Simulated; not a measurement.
# Si2As4, PBE: a self-consistent calculation at fixed positions

Program: an electronic-structure code (development build), plane waves with its own PAW datasets. The cell is a known structure type with other elements put in, then strained and with its atoms displaced. It was generated, and needn't be a real material.

## Input

Lengths are in Å, energies in eV and positions fractional. Keys for the starting density, mixing and convergence are left out.

```yaml
crystal:
  lattice:
    - [5.314809, -0.113001, 0.012248]
    - [-0.12873, 6.387792, -0.03319]
    - [0.006698, -0.015934, 2.958067]
  atoms:
    - { symbol: Si, position: [0.987432, 0.022001, 0.979196] }
    - { symbol: Si, position: [0.519896, 0.470894, 0.56282] }
    - { symbol: As, position: [0.172156, 0.33698, 0.949493] }
    - { symbol: As, position: [0.838772, 0.621862, 0.025509] }
    - { symbol: As, position: [0.631669, 0.111752, 0.525827] }
    - { symbol: As, position: [0.313897, 0.88521, 0.501942] }
kpoints:
  mp_grid: { grid: [4, 3, 6], shift: [0.5, 0.5, 0.0] }
magnetization:
  spin_polarized: false
scf:
  occupations: { method: fermi_dirac }
  lower_state_search: "off"
hamiltonian:
  pseudopotentials: { kind: paw }
  xc: pbe
basis:
  ecutwfc: 420
```

## Result

- Free energy: -20692.6799 eV per cell, -3448.7800 eV per atom (its zero depends on the PAW datasets)
- Energy extrapolated to zero smearing: -20692.6385 eV per cell
- Valence electrons: 68
- k-points at the start of the run: 36
- Spin: not polarised

Electrons near each atom are the smooth valence density's integral over a sphere (radii in Å: Si 1.40, As 1.40). The spheres may overlap, only waves up to 11 Å⁻¹ are summed, and the values aren't ionic charges.

| Atom | Electrons |
|---|---|
| Si 1 | 3.80 |
| Si 2 | 3.65 |
| As 3 | 14.38 |
| As 4 | 14.17 |
| As 5 | 14.51 |
| As 6 | 14.37 |

Long-wave Fourier components of the smooth valence density, as its integral over the cell times exp(-iG·r), in electrons:

| h k l | d, Å | Re | Im |
|---|---|---|---|
| 0 1 0 | 6.383 | 3.71 | -2.94 |
| 1 0 0 | 5.311 | -0.86 | -2.31 |
| 1 -1 0 | 4.168 | -10.1 | -5.25 |
| 1 1 0 | 4.002 | -16.0 | -1.63 |
| 0 2 0 | 3.192 | 1.06 | -1.01 |
| 0 0 1 | 2.958 | -0.41 | 3.78 |
| 1 -2 0 | 2.787 | -34.6 | 3.33 |
| 0 1 -1 | 2.695 | -28.3 | -2.00 |
| 1 2 0 | 2.687 | 27.2 | 5.39 |
| 0 1 1 | 2.673 | -19.3 | -0.77 |
| 2 0 0 | 2.656 | -15.1 | -2.01 |
| 1 0 1 | 2.589 | 22.2 | 1.09 |
| 1 0 -1 | 2.580 | 16.7 | 2.33 |
| 2 -1 0 | 2.489 | 21.7 | -1.42 |

This state isn't known to be the ground state.
